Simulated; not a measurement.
# Ge2Er2Pt4, r2SCAN: a self-consistent calculation at fixed positions

Program: an electronic-structure code (development build), plane waves with its own PAW datasets. The cell is a known structure type with other elements put in, at an estimated volume. It was generated, and needn't be a real material.

## Input

Lengths are in Å, energies in eV and positions fractional. Keys for the starting density, mixing and convergence are left out.

```yaml
crystal:
  lattice:
    - [2.173794, 3.765119, 0.0]
    - [-2.173794, 3.765119, 0.0]
    - [0.0, 0.0, 8.640082]
  atoms:
    - { symbol: Ge, position: [0.0, 0.0, 0.0] }
    - { symbol: Ge, position: [0.0, 0.0, 0.5] }
    - { symbol: Er, position: [0.3333, 0.3334, 0.25] }
    - { symbol: Er, position: [0.6666, 0.6667, 0.75] }
    - { symbol: Pt, position: [0.3333, 0.3334, 0.59] }
    - { symbol: Pt, position: [0.6666, 0.6667, 0.09] }
    - { symbol: Pt, position: [0.3333, 0.3334, 0.91] }
    - { symbol: Pt, position: [0.6667, 0.6667, 0.41] }
kpoints:
  mp_grid: { grid: [5, 5, 2], shift: [0.0, 0.0, 0.5] }
magnetization:
  spin_polarized: false
scf:
  occupations: { method: fermi_dirac }
  lower_state_search: standard
hamiltonian:
  pseudopotentials: { kind: paw }
  xc: r2scan
basis:
  ecutwfc: 500
```

## Result

- Free energy: -82953.3258 eV per cell, -10369.1657 eV per atom (its zero depends on the PAW datasets)
- Energy extrapolated to zero smearing: -82952.9136 eV per cell
- Valence electrons: 144
- k-points at the start of the run: 25
- Spin: not polarised

Electrons near each atom are the smooth valence density's integral over a sphere (radii in Å: Ge 1.40, Er 1.40, Pt 1.40). The spheres may overlap, only waves up to 11 Å⁻¹ are summed, and the values aren't ionic charges.

| Atom | Electrons |
|---|---|
| Ge 1 | 13.11 |
| Ge 2 | 13.11 |
| Er 3 | 20.12 |
| Er 4 | 20.12 |
| Pt 5 | 17.20 |
| Pt 6 | 17.21 |
| Pt 7 | 17.21 |
| Pt 8 | 17.20 |

Long-wave Fourier components of the smooth valence density, as its integral over the cell times exp(-iG·r), in electrons:

| h k l | d, Å | Re | Im |
|---|---|---|---|
| 0 0 2 | 4.320 | 11.5 | 0.00 |
| 0 1 0 | 3.765 | -20.9 | 0.01 |
| 1 0 0 | 3.765 | -20.9 | -0.01 |
| 1 1 0 | 3.765 | -20.9 | 0.00 |
| 0 1 1 | 3.452 | -4.57 | 0.00 |
| 0 1 -1 | 3.452 | 4.58 | 0.00 |
| 1 0 1 | 3.452 | -4.58 | -0.01 |
| 1 0 -1 | 3.452 | 4.57 | 0.00 |
| 1 1 1 | 3.452 | 4.58 | 0.00 |
| 1 1 -1 | 3.452 | -4.58 | -0.01 |
| 0 1 2 | 2.838 | 23.9 | 0.00 |
| 0 1 -2 | 2.838 | 23.9 | 0.00 |
| 1 0 2 | 2.838 | 23.9 | 0.01 |
| 1 0 -2 | 2.838 | 23.9 | 0.00 |

This state isn't known to be the ground state.
